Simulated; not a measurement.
# Cu2F4, PBE: a self-consistent calculation at fixed positions

Program: an electronic-structure code (development build), plane waves with its own PAW datasets. The cell is strained, with displaced atoms. It was generated, and needn't be a real material.

## Input

Lengths are in Å, energies in eV and positions fractional. Keys for the starting density, mixing and convergence are left out.

```yaml
crystal:
  lattice:
    - [3.357394, 0.063872, 0.050984]
    - [0.088193, 4.616204, 0.001661]
    - [0.617161, 0.012065, 4.575203]
  atoms:
    - { symbol: Cu, position: [0.97636, 0.932286, 0.017843] }
    - { symbol: Cu, position: [0.451244, 0.502781, 0.52889] }
    - { symbol: F, position: [0.961884, 0.304678, 0.282943] }
    - { symbol: F, position: [0.58866, 0.809956, 0.203196] }
    - { symbol: F, position: [0.0529, 0.727356, 0.719317] }
    - { symbol: F, position: [0.424656, 0.19044, 0.818974] }
kpoints:
  mp_grid: { grid: [5, 4, 4], shift: [0.5, 0.5, 0.5] }
magnetization:
  spin_polarized: false
scf:
  occupations: { method: fermi_dirac }
  lower_state_search: "off"
hamiltonian:
  pseudopotentials: { kind: paw }
  xc: pbe
basis:
  ecutwfc: 420
```

## Result

- Free energy: -16479.4179 eV per cell, -2746.5696 eV per atom (its zero depends on the PAW datasets)
- Energy extrapolated to zero smearing: -16479.3644 eV per cell
- Valence electrons: 66
- k-points at the start of the run: 40
- Spin: not polarised

Electrons near each atom are the smooth valence density's integral over a sphere (radii in Å: Cu 1.40, F 0.96). The spheres may overlap, only waves up to 11 Å⁻¹ are summed, and the values aren't ionic charges.

| Atom | Electrons |
|---|---|
| Cu 1 | 20.53 |
| Cu 2 | 18.77 |
| F 3 | 6.65 |
| F 4 | 6.90 |
| F 5 | 6.87 |
| F 6 | 6.68 |

Long-wave Fourier components of the smooth valence density, as its integral over the cell times exp(-iG·r), in electrons:

| h k l | d, Å | Re | Im |
|---|---|---|---|
| 0 1 0 | 4.614 | 0.10 | 7.26 |
| 0 0 1 | 4.565 | 2.12 | 0.83 |
| 1 0 0 | 3.319 | 1.50 | -2.40 |
| 0 1 -1 | 3.245 | 30.3 | 8.37 |
| 0 1 1 | 3.245 | 29.8 | 1.97 |
| 1 0 1 | 2.897 | 30.7 | 2.02 |
| 1 1 0 | 2.744 | 17.2 | 11.7 |
| 1 -1 0 | 2.647 | 22.2 | 0.31 |
| 1 0 -1 | 2.513 | 12.4 | 9.60 |
| 1 1 1 | 2.490 | -19.1 | 6.92 |
| 1 -1 1 | 2.418 | 17.2 | -7.34 |
| 0 2 0 | 2.307 | 6.32 | 10.6 |
| 0 0 2 | 2.283 | 8.91 | -6.23 |
| 1 1 -1 | 2.234 | 9.83 | 1.09 |

This state isn't known to be the ground state.
